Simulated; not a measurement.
# HBr, PBE: a self-consistent calculation at fixed positions

Program: an electronic-structure code (development build), plane waves with its own PAW datasets. The cell is strained, with displaced atoms. It was generated, and needn't be a real material.

## Input

Lengths are in Å, energies in eV and positions fractional. Keys for the starting density, mixing and convergence are left out.

```yaml
crystal:
  lattice:
    - [-2.916126, 2.9349, -0.005407]
    - [2.907355, -0.014451, 3.185834]
    - [2.812198, 2.832538, 0.073741]
  atoms:
    - { symbol: H, position: [0.992603, 0.017136, 0.919379] }
    - { symbol: Br, position: [0.480169, 0.981398, 0.43955] }
kpoints:
  mp_grid: { grid: [5, 6, 5], shift: [0.0, 0.5, 0.0] }
magnetization:
  spin_polarized: false
scf:
  occupations: { method: gaussian, width: 0.0447 }
  lower_state_search: "off"
hamiltonian:
  pseudopotentials: { kind: paw }
  xc: pbe
basis:
  ecutwfc: 420
```

## Result

- Free energy: -2796.4972 eV per cell, -1398.2486 eV per atom (its zero depends on the PAW datasets)
- Energy extrapolated to zero smearing: -2796.4967 eV per cell
- Valence electrons: 8
- k-points at the start of the run: 75
- Spin: not polarised

Electrons near each atom are the smooth valence density's integral over a sphere (radii in Å: H 0.66, Br 1.40). The spheres may overlap, only waves up to 11 Å⁻¹ are summed, and the values aren't ionic charges.

| Atom | Electrons |
|---|---|
| H 1 | 0.33 |
| Br 2 | 5.76 |

Long-wave Fourier components of the smooth valence density, as its integral over the cell times exp(-iG·r), in electrons:

| h k l | d, Å | Re | Im |
|---|---|---|---|
| 1 -1 0 | 3.461 | -2.99 | 0.07 |
| 1 0 0 | 3.452 | -2.94 | -0.41 |
| 0 1 1 | 3.426 | -2.56 | -1.45 |
| 0 0 1 | 3.315 | -2.62 | -0.97 |
| 0 1 0 | 3.145 | 3.44 | 0.29 |
| 1 0 1 | 2.882 | 2.61 | 1.47 |
| 1 -1 -1 | 2.862 | 2.76 | -1.07 |
| 1 1 1 | 2.151 | 1.11 | 0.73 |
| 1 -2 -1 | 2.147 | 1.20 | -0.56 |
| 1 -1 1 | 2.099 | 1.09 | 0.53 |
| 1 0 -1 | 2.087 | 1.13 | -0.35 |
| 2 -1 0 | 2.069 | 1.14 | 0.17 |
| 0 1 2 | 1.995 | 0.63 | 0.77 |
| 0 2 1 | 1.884 | -0.21 | -0.22 |

This state isn't known to be the ground state.
